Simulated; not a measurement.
# NaCrS2, r2SCAN with spin-orbit coupling: a self-consistent calculation at fixed positions

Program: an electronic-structure code (development build), plane waves with its own PAW datasets. The cell is a known structure type with other elements put in, then strained and with its atoms displaced. It was generated, and needn't be a real material.

## Input

Lengths are in Å, energies in eV and positions fractional. Keys for the starting density, mixing and convergence are left out.

```yaml
crystal:
  lattice:
    - [1.841512, 2.987829, 0.000267]
    - [-1.805905, 2.967271, -0.023666]
    - [0.031388, -2.00945, 6.6346]
  atoms:
    - { symbol: Na, position: [0.506451, 0.512093, 0.501944] }
    - { symbol: Cr, position: [0.91925, 0.053987, 0.985329], spin: 3, spin_axis: [0.00453, -0.28987, 0.95706] }
    - { symbol: S, position: [0.279908, 0.211292, 0.79555] }
    - { symbol: S, position: [0.738522, 0.710795, 0.188136] }
kpoints:
  mp_grid: { grid: [6, 6, 3], shift: [0.0, 0.0, 0.5] }
magnetization:
  noncollinear: true
  spin_orbit: true
scf:
  occupations: { method: fermi_dirac }
hamiltonian:
  pseudopotentials: { kind: paw_fr }
  xc: r2scan
basis:
  ecutwfc: 500
```

## Result

- Free energy: -6685.7974 eV per cell, -1671.4493 eV per atom (its zero depends on the PAW datasets)
- Energy extrapolated to zero smearing: -6685.7970 eV per cell
- Valence electrons: 35
- k-points at the start of the run: 108
- Spin: spinor wavefunctions
- Total spin moment of the cell: about (0.0, -0.9, 2.9) μB

Electrons near each atom are the smooth valence density's integral over a sphere (radii in Å: Na 1.40, Cr 1.40, S 1.32). The spheres may overlap, only waves up to 11 Å⁻¹ are summed, and the values aren't ionic charges. The spin moments are the program's own, under a smooth weight round each atom that overlaps its neighbours', so an atom can show some of a neighbour's spin and they needn't add up to the total.

| Atom | Electrons | Spin moment (x, y, z), μB |
|---|---|---|
| Na 1 | 8.29 | 0.00, 0.00, 0.00 |
| Cr 2 | 13.50 | 0.01, -0.77, 2.54 |
| S 3 | 5.55 | 0.00, -0.02, 0.07 |
| S 4 | 5.48 | 0.00, -0.01, 0.04 |

Long-wave Fourier components of the smooth valence density, as the integral over the cell of the density times exp(-iG·r), in electrons:

| h k l | d, Å | Re | Im |
|---|---|---|---|
| 0 0 1 | 6.626 | 7.78 | 1.43 |
| 0 0 2 | 3.313 | 11.7 | 1.14 |
| 1 0 0 | 3.092 | 0.83 | 4.91 |
| 0 1 0 | 3.050 | 2.19 | -2.62 |
| 1 0 -1 | 2.976 | 9.96 | 4.19 |
| 0 1 -1 | 2.967 | 10.1 | -5.32 |
| 1 1 -1 | 2.948 | 1.57 | 1.26 |
| 1 1 0 | 2.846 | 10.6 | -0.16 |
| 1 0 1 | 2.655 | 17.1 | 4.50 |
| 0 1 1 | 2.609 | 18.1 | -1.54 |
| 1 1 -2 | 2.563 | 17.8 | -0.43 |
| 0 1 -2 | 2.460 | -1.24 | -4.10 |
| 1 0 -2 | 2.449 | -0.18 | 3.02 |
| 1 1 1 | 2.374 | 0.30 | 2.45 |

This state isn't known to be the ground state.
